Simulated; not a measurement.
# Te4V3, PBE: a self-consistent calculation at fixed positions

Program: an electronic-structure code (development build), plane waves with its own PAW datasets. The cell is disordered. It was generated, and needn't be a real material.

## Input

Lengths are in Å, energies in eV and positions fractional. Keys for the starting density, mixing and convergence are left out.

```yaml
crystal:
  lattice:
    - [4.994753, -0.161697, 0.461846]
    - [-0.752706, 6.190211, 0.238275]
    - [-0.099378, 0.10668, 5.700847]
  atoms:
    - { symbol: Te, position: [0.081144, 0.761312, 0.65182] }
    - { symbol: Te, position: [0.174362, 0.656267, 0.133082] }
    - { symbol: V, position: [0.169198, 0.132301, 0.132879] }
    - { symbol: Te, position: [0.577788, 0.654952, 0.456704] }
    - { symbol: Te, position: [0.768216, 0.248517, 0.483489] }
    - { symbol: V, position: [0.660969, 0.463485, 0.96176] }
    - { symbol: V, position: [0.654126, 0.953901, 0.91292] }
kpoints:
  mp_grid: { grid: [4, 3, 3], shift: [0.5, 0.0, 0.5] }
magnetization:
  spin_polarized: false
scf:
  occupations: { method: fermi_dirac }
  lower_state_search: "off"
hamiltonian:
  pseudopotentials: { kind: paw }
  xc: pbe
basis:
  ecutwfc: 420
```

## Result

- Free energy: -36650.5259 eV per cell, -5235.7894 eV per atom (its zero depends on the PAW datasets)
- Energy extrapolated to zero smearing: -36650.3232 eV per cell
- Valence electrons: 103
- k-points at the start of the run: 18
- Spin: not polarised

Electrons near each atom are the smooth valence density's integral over a sphere (radii in Å: Te 1.40, V 1.40). The spheres may overlap, only waves up to 11 Å⁻¹ are summed, and the values aren't ionic charges.

| Atom | Electrons |
|---|---|
| Te 1 | 14.16 |
| Te 2 | 14.17 |
| V 3 | 11.64 |
| Te 4 | 14.18 |
| Te 5 | 14.06 |
| V 6 | 11.75 |
| V 7 | 11.73 |

Long-wave Fourier components of the smooth valence density, as the integral over the cell of the density times exp(-iG·r), in electrons:

| h k l | d, Å | Re | Im |
|---|---|---|---|
| 0 1 0 | 6.156 | -6.69 | 14.9 |
| 0 0 1 | 5.673 | 2.99 | -3.74 |
| 1 0 0 | 4.946 | 0.59 | 9.72 |
| 0 1 1 | 4.327 | -2.69 | 2.39 |
| 1 -1 0 | 4.182 | -8.04 | -4.61 |
| 0 1 -1 | 4.032 | 11.8 | -7.47 |
| 1 0 1 | 3.893 | -13.2 | -11.5 |
| 1 1 0 | 3.595 | 19.4 | -2.83 |
| 1 0 -1 | 3.582 | 11.6 | -9.25 |
| 1 -1 1 | 3.403 | 9.43 | -6.61 |
| 1 -1 -1 | 3.330 | -2.45 | 2.38 |
| 1 1 1 | 3.188 | -22.7 | 4.19 |
| 0 2 0 | 3.078 | -12.4 | -16.7 |
| 1 1 -1 | 2.905 | -1.62 | 4.73 |

This state isn't known to be the ground state.
